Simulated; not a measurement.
# S8B4Ba2, PBE: a self-consistent calculation at fixed positions

Program: an electronic-structure code (development build), plane waves with its own PAW datasets. The cell is strained, with displaced atoms. It was generated, and needn't be a real material.

## Input

Lengths are in Å, energies in eV and positions fractional. Keys for the starting density, mixing and convergence are left out.

```yaml
crystal:
  lattice:
    - [6.808433, -0.087809, 0.007853]
    - [3.507923, -7.979717, 0.211515]
    - [2.203247, 0.120426, -5.54501]
  atoms:
    - { symbol: S, position: [0.277628, 0.027763, 0.761804] }
    - { symbol: S, position: [0.298285, 0.978563, 0.262365] }
    - { symbol: B, position: [0.863148, 0.732282, 0.626309] }
    - { symbol: B, position: [0.586936, 0.272472, 0.132362] }
    - { symbol: B, position: [0.455024, 0.039118, 0.941548] }
    - { symbol: B, position: [0.497382, 0.96425, 0.448214] }
    - { symbol: S, position: [0.436799, 0.270088, 0.952935] }
    - { symbol: S, position: [0.699067, 0.736979, 0.451262] }
    - { symbol: Ba, position: [0.886475, 0.30609, 0.55031] }
    - { symbol: Ba, position: [0.200358, 0.689485, 0.047047] }
    - { symbol: S, position: [0.673847, 0.099133, 0.331568] }
    - { symbol: S, position: [0.778171, 0.89782, 0.835573] }
    - { symbol: S, position: [0.144885, 0.573254, 0.57038] }
    - { symbol: S, position: [0.704579, 0.432952, 0.079924] }
kpoints:
  mp_grid: { grid: [3, 3, 3], shift: [0.0, 0.5, 0.0] }
magnetization:
  spin_polarized: false
scf:
  occupations: { method: fermi_dirac }
  lower_state_search: "off"
hamiltonian:
  pseudopotentials: { kind: paw }
  xc: pbe
basis:
  ecutwfc: 420
```

## Result

- Free energy: -19752.7642 eV per cell, -1410.9117 eV per atom (its zero depends on the PAW datasets)
- Energy extrapolated to zero smearing: -19752.7642 eV per cell
- Valence electrons: 80
- k-points at the start of the run: 14
- Spin: not polarised

Electrons near each atom are the smooth valence density's integral over a sphere (radii in Å: S 1.32, B 1.15, Ba 1.40). The spheres may overlap, only waves up to 11 Å⁻¹ are summed, and the values aren't ionic charges.

| Atom | Electrons |
|---|---|
| S 1 | 5.62 |
| S 2 | 5.52 |
| B 3 | 3.54 |
| B 4 | 3.39 |
| B 5 | 3.17 |
| B 6 | 3.26 |
| S 7 | 5.70 |
| S 8 | 5.71 |
| Ba 9 | 7.33 |
| Ba 10 | 7.33 |
| S 11 | 5.60 |
| S 12 | 5.69 |
| S 13 | 5.53 |
| S 14 | 5.47 |

Long-wave Fourier components of the smooth valence density, as the integral over the cell of the density times exp(-iG·r), in electrons:

| h k l | d, Å | Re | Im |
|---|---|---|---|
| 0 1 0 | 7.925 | 6.89 | -0.03 |
| 1 1 0 | 5.965 | -4.59 | 4.09 |
| 1 0 0 | 5.789 | -5.50 | 3.43 |
| 0 0 1 | 5.542 | -0.08 | -0.21 |
| 1 0 1 | 4.992 | -7.58 | -1.55 |
| 1 1 1 | 4.951 | 7.56 | 1.61 |
| 0 1 -1 | 4.659 | 1.10 | -2.28 |
| 0 1 1 | 4.433 | -1.78 | -1.86 |
| 1 2 0 | 4.145 | -15.0 | -8.89 |
| 1 -1 0 | 3.971 | -13.0 | -8.18 |
| 0 2 0 | 3.963 | -1.04 | -0.28 |
| 1 -1 1 | 3.745 | 0.26 | -4.86 |
| 1 2 1 | 3.693 | 0.49 | 4.40 |
| 1 1 -1 | 3.524 | 8.50 | 11.4 |

This state isn't known to be the ground state.
